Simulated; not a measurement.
# Zr4Ni2, a composed functional: a self-consistent calculation at fixed positions

Program: an electronic-structure code (development build), plane waves with its own PAW datasets. The cell matches entry 2310220 of the Crystallography Open Database, at 1.049 times its volume per atom.

## Input

Lengths are in Å, energies in eV and positions fractional. Keys for the starting density, mixing and convergence are left out.

```yaml
crystal:
  lattice:
    - [0.0, 0.0, 5.324534]
    - [3.290117, -3.290117, 2.662267]
    - [3.290117, 3.290117, -2.662267]
  atoms:
    - { symbol: Zr, position: [0.6629, 0.5, 0.8258] }
    - { symbol: Zr, position: [0.1629, 0.1742, 0.5] }
    - { symbol: Zr, position: [0.3371, 0.5, 0.1742] }
    - { symbol: Zr, position: [0.8371, 0.8258, 0.5] }
    - { symbol: Ni, position: [0.25, 0.0, 0.0] }
    - { symbol: Ni, position: [0.75, 0.0, 0.0] }
kpoints:
  mp_grid: { grid: [3, 2, 2], shift: [0, 0, 0] }
magnetization:
  spin_polarized: false
scf:
  occupations: { method: fermi_dirac, width: 0.0189 }
hamiltonian:
  pseudopotentials: { kind: paw }
  xc: { preset: r2scan0, exx: 0.235 }
basis:
  ecutwfc: 500
```

## Result

The hybrid ran on the mesh above. Its free energy and density were then corrected to a 4×4×4 mesh, by adding the change that an r2SCAN run showed between the two meshes.

- Free energy: -28463.5713 eV per cell, -4743.9286 eV per atom (its zero depends on the PAW datasets)
- Valence electrons: 84
- k-points at the start of the run: 6
- Spin: not polarised

Electrons near each atom are the smooth valence density's integral over a sphere (radii in Å: Zr 1.40, Ni 1.38). The spheres may overlap, only waves up to 11 Å⁻¹ are summed, and the values aren't ionic charges.

| Atom | Electrons |
|---|---|
| Zr 1 | 9.93 |
| Zr 2 | 9.93 |
| Zr 3 | 9.93 |
| Zr 4 | 9.93 |
| Ni 5 | 17.86 |
| Ni 6 | 17.86 |

Long-wave Fourier components of the smooth valence density, as its integral over the cell times exp(-iG·r), in electrons:

| h k l | d, Å | Re | Im |
|---|---|---|---|
| 0 0 1 | 4.653 | 22.5 | 0.00 |
| 0 1 0 | 4.653 | 22.5 | 0.00 |
| 0 1 1 | 3.290 | 16.7 | 0.00 |
| 0 1 -1 | 3.290 | 16.7 | 0.00 |
| 2 1 -1 | 2.662 | -5.84 | 0.00 |
| 1 0 1 | 2.576 | -14.4 | 0.00 |
| 1 0 -2 | 2.576 | 14.4 | 0.00 |
| 1 1 1 | 2.576 | 14.4 | 0.00 |
| 1 1 -2 | 2.576 | -14.4 | 0.00 |
| 1 2 0 | 2.576 | -14.4 | 0.00 |
| 1 2 -1 | 2.576 | 14.4 | 0.00 |
| 1 -1 0 | 2.576 | 14.4 | 0.00 |
| 1 -1 -1 | 2.576 | -14.4 | 0.00 |
| 0 0 2 | 2.326 | 26.8 | 0.00 |

This state isn't known to be the ground state.
